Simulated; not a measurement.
# Hg4Br4S4Cu4, r2SCAN: a self-consistent calculation at fixed positions

Program: an electronic-structure code (development build), plane waves with its own PAW datasets. The cell is strained, with displaced atoms. It was generated, and needn't be a real material.

## Input

Lengths are in Å, energies in eV and positions fractional. Keys for the starting density, mixing and convergence are left out.

```yaml
crystal:
  lattice:
    - [9.953933, -0.015288, 0.210467]
    - [-0.014028, 9.344139, 0.053039]
    - [0.087013, 0.023898, 4.059034]
  atoms:
    - { symbol: Hg, position: [0.246397, 0.225402, 0.512261] }
    - { symbol: Hg, position: [0.745186, 0.771846, 0.501677] }
    - { symbol: Br, position: [0.249425, 0.979378, 0.000832] }
    - { symbol: Br, position: [0.749865, 0.022467, 0.997251] }
    - { symbol: Hg, position: [0.501715, 0.503922, 0.499959] }
    - { symbol: Hg, position: [0.998152, 0.503027, 0.504567] }
    - { symbol: S, position: [0.483168, 0.24383, 0.501037] }
    - { symbol: S, position: [0.516067, 0.760751, 0.490118] }
    - { symbol: S, position: [0.984323, 0.762391, 0.501191] }
    - { symbol: S, position: [0.009471, 0.243157, 0.502664] }
    - { symbol: Br, position: [0.249943, 0.536168, 0.001163] }
    - { symbol: Br, position: [0.75135, 0.460743, 0.0061] }
    - { symbol: Cu, position: [0.573671, 0.206956, 0.001584] }
    - { symbol: Cu, position: [0.420858, 0.794316, 0.994972] }
    - { symbol: Cu, position: [0.080119, 0.797204, 0.004944] }
    - { symbol: Cu, position: [0.92112, 0.205712, 0.988404] }
kpoints:
  mp_grid: { grid: [2, 2, 5], shift: [0.5, 0.5, 0.5] }
magnetization:
  spin_polarized: false
scf:
  occupations: { method: fermi_dirac }
  lower_state_search: "off"
hamiltonian:
  pseudopotentials: { kind: paw }
  xc: r2scan
basis:
  ecutwfc: 500
```

## Result

- Free energy: -96636.7621 eV per cell, -6039.7976 eV per atom (its zero depends on the PAW datasets)
- Energy extrapolated to zero smearing: -96636.7618 eV per cell
- Valence electrons: 208
- k-points at the start of the run: 10
- Spin: not polarised

Electrons near each atom are the smooth valence density's integral over a sphere (radii in Å: Hg 1.40, Br 1.40, S 1.32, Cu 1.40). The spheres may overlap, only waves up to 11 Å⁻¹ are summed, and the values aren't ionic charges.

| Atom | Electrons |
|---|---|
| Hg 1 | 18.66 |
| Hg 2 | 18.70 |
| Br 3 | 6.18 |
| Br 4 | 6.17 |
| Hg 5 | 18.57 |
| Hg 6 | 18.57 |
| S 7 | 5.51 |
| S 8 | 5.56 |
| S 9 | 5.49 |
| S 10 | 5.54 |
| Br 11 | 6.05 |
| Br 12 | 6.05 |
| Cu 13 | 18.55 |
| Cu 14 | 18.54 |
| Cu 15 | 18.57 |
| Cu 16 | 18.62 |

Long-wave Fourier components of the smooth valence density, as its integral over the cell times exp(-iG·r), in electrons:

| h k l | d, Å | Re | Im |
|---|---|---|---|
| 1 0 0 | 9.947 | -0.37 | -0.07 |
| 0 1 0 | 9.344 | -10.4 | 0.51 |
| 1 -1 0 | 6.822 | 1.02 | -0.13 |
| 1 1 0 | 6.799 | -0.35 | -1.93 |
| 2 0 0 | 4.973 | 35.0 | -0.77 |
| 0 2 0 | 4.672 | -54.2 | -0.60 |
| 2 -1 0 | 4.396 | -26.2 | 0.06 |
| 2 1 0 | 4.384 | -23.7 | -0.79 |
| 1 -2 0 | 4.234 | -4.94 | -0.09 |
| 1 2 0 | 4.223 | 6.59 | 0.63 |
| 0 0 1 | 4.056 | 6.42 | 2.52 |
| 1 0 1 | 3.813 | 0.36 | -0.07 |
| 0 1 1 | 3.737 | 43.8 | -0.63 |
| 0 1 -1 | 3.705 | 39.4 | -1.15 |

This state isn't known to be the ground state.
